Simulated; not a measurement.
# O6B2Gd2Tb, r2SCAN: a self-consistent calculation at fixed positions

Program: an electronic-structure code (development build), plane waves with its own PAW datasets. The cell is a crystal's, with a point defect. It was generated, and needn't be a real material.

## Input

Lengths are in Å, energies in eV and positions fractional. Keys for the starting density, mixing and convergence are left out.

```yaml
crystal:
  lattice:
    - [2.149665, 3.811966, -0.000206]
    - [-2.236308, 3.861989, -0.017766]
    - [0.036661, -0.021662, 9.216025]
  atoms:
    - { symbol: O, position: [0.149656, 0.175228, 0.24759] }
    - { symbol: O, position: [0.84455, 0.290513, 0.73361] }
    - { symbol: O, position: [0.717948, 0.143908, 0.245774] }
    - { symbol: O, position: [0.830376, 0.879766, 0.76116] }
    - { symbol: O, position: [0.109668, 0.727254, 0.250707] }
    - { symbol: O, position: [0.285775, 0.851663, 0.753963] }
    - { symbol: B, position: [0.362866, 0.364204, 0.24159] }
    - { symbol: B, position: [0.642107, 0.701638, 0.739771] }
    - { symbol: Gd, position: [0.033107, 0.959998, 0.005861] }
    - { symbol: Gd, position: [0.985388, 0.048311, 0.500013] }
    - { symbol: Tb, position: [0.324301, 0.35323, 0.717124] }
kpoints:
  mp_grid: { grid: [5, 5, 2], shift: [0.0, 0.0, 0.5] }
magnetization:
  spin_polarized: false
scf:
  occupations: { method: fermi_dirac }
  lower_state_search: standard
hamiltonian:
  pseudopotentials: { kind: paw }
  xc: r2scan
basis:
  ecutwfc: 500
```

## Result

- Free energy: -32352.5698 eV per cell, -2941.1427 eV per atom (its zero depends on the PAW datasets)
- Energy extrapolated to zero smearing: -32352.3774 eV per cell
- Valence electrons: 97
- k-points at the start of the run: 25
- Spin: not polarised

Electrons near each atom are the smooth valence density's integral over a sphere (radii in Å: O 0.95, B 1.15, Gd 1.40, Tb 1.40). The spheres may overlap, only waves up to 11 Å⁻¹ are summed, and the values aren't ionic charges.

| Atom | Electrons |
|---|---|
| O 1 | 5.66 |
| O 2 | 5.91 |
| O 3 | 5.85 |
| O 4 | 5.99 |
| O 5 | 5.79 |
| O 6 | 6.05 |
| B 7 | 4.70 |
| B 8 | 4.85 |
| Gd 9 | 15.77 |
| Gd 10 | 15.84 |
| Tb 11 | 17.38 |

Long-wave Fourier components of the smooth valence density, as its integral over the cell times exp(-iG·r), in electrons:

| h k l | d, Å | Re | Im |
|---|---|---|---|
| 0 0 1 | 9.216 | -3.54 | 16.6 |
| 0 0 2 | 4.608 | -22.3 | -7.95 |
| 0 1 0 | 3.845 | 24.4 | -12.2 |
| 1 1 0 | 3.836 | 26.6 | 11.4 |
| 1 0 0 | 3.771 | 26.2 | -12.3 |
| 0 1 -1 | 3.560 | 0.51 | 16.1 |
| 1 1 -1 | 3.547 | 3.75 | 6.38 |
| 0 1 1 | 3.537 | 4.14 | 2.29 |
| 1 1 1 | 3.536 | -1.33 | -3.43 |
| 1 0 1 | 3.495 | 4.02 | -9.24 |
| 1 0 -1 | 3.484 | -2.22 | 6.25 |
| 0 0 3 | 3.072 | 6.38 | -10.4 |
| 0 1 -2 | 2.966 | 24.2 | 5.35 |
| 1 1 -2 | 2.955 | 15.3 | -12.7 |

This state isn't known to be the ground state.
